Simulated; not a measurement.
# NiBi2BrO4, r2SCAN: a self-consistent calculation at fixed positions

Program: an electronic-structure code (development build), plane waves with its own PAW datasets. The cell is a known structure type with other elements put in, then strained and with its atoms displaced. It was generated, and needn't be a real material.

## Input

Lengths are in Å, energies in eV and positions fractional. Keys for the starting density, mixing and convergence are left out.

```yaml
crystal:
  lattice:
    - [3.822492, 0.059393, 0.041193]
    - [0.059393, 3.727839, 0.055398]
    - [0.097696, 0.131385, 9.019395]
  atoms:
    - { symbol: Ni, position: [0.998838, 0.012021, 0.992674] }
    - { symbol: Bi, position: [0.506228, 0.512837, 0.738977] }
    - { symbol: Bi, position: [0.495656, 0.503809, 0.273323] }
    - { symbol: Br, position: [0.979941, 0.99019, 0.500469] }
    - { symbol: O, position: [0.518217, 0.017777, 0.865139] }
    - { symbol: O, position: [0.992313, 0.508563, 0.861992] }
    - { symbol: O, position: [0.537613, 0.012362, 0.143018] }
    - { symbol: O, position: [0.97192, 0.498563, 0.151594] }
kpoints:
  mp_grid: { grid: [5, 5, 2], shift: [0.0, 0.5, 0.0] }
magnetization:
  spin_polarized: true
scf:
  occupations: { method: fermi_dirac }
hamiltonian:
  pseudopotentials: { kind: paw }
  xc: r2scan
total_charge: -1
basis:
  ecutwfc: 500
```

## Result

- Free energy: -35722.3885 eV per cell, -4465.2986 eV per atom (its zero depends on the PAW datasets)
- Energy extrapolated to zero smearing: -35722.3883 eV per cell
- Valence electrons: 80
- k-points at the start of the run: 26
- Spin: collinear
- Total spin moment of the cell: about 2.0 μB

Electrons near each atom are the smooth valence density's integral over a sphere (radii in Å: Ni 1.38, Bi 1.40, Br 1.40, O 0.95). The spheres may overlap, only waves up to 11 Å⁻¹ are summed, and the values aren't ionic charges. The spin moments are the program's own, from other spheres that don't overlap.

| Atom | Electrons | Spin moment, μB |
|---|---|---|
| Ni 1 | 17.08 | 1.67 |
| Bi 2 | 12.90 | 0.00 |
| Bi 3 | 12.92 | 0.00 |
| Br 4 | 6.21 | 0.00 |
| O 5 | 5.73 | 0.06 |
| O 6 | 5.72 | 0.08 |
| O 7 | 5.70 | 0.06 |
| O 8 | 5.70 | 0.09 |

Long-wave Fourier components of the smooth valence density, as its integral over the cell times exp(-iG·r), in electrons:

| h k l | d, Å | Re | Im |
|---|---|---|---|
| 0 0 1 | 9.015 | 22.7 | 0.38 |
| 0 0 2 | 4.508 | -5.26 | 3.30 |
| 1 0 0 | 3.820 | -0.37 | 3.63 |
| 0 1 0 | 3.725 | -0.37 | -0.59 |
| 1 0 1 | 3.544 | 12.9 | 1.87 |
| 1 0 -1 | 3.491 | 12.1 | 0.93 |
| 0 1 1 | 3.479 | 12.3 | -1.15 |
| 0 1 -1 | 3.408 | 13.5 | -2.55 |
| 0 0 3 | 3.005 | -0.56 | 2.94 |
| 1 0 2 | 2.945 | 31.5 | -0.10 |
| 0 1 2 | 2.913 | 31.3 | -1.58 |
| 1 0 -2 | 2.885 | 28.7 | -0.36 |
| 0 1 -2 | 2.832 | 30.5 | -1.42 |
| 1 1 0 | 2.709 | 12.6 | 0.27 |

This state isn't known to be the ground state.
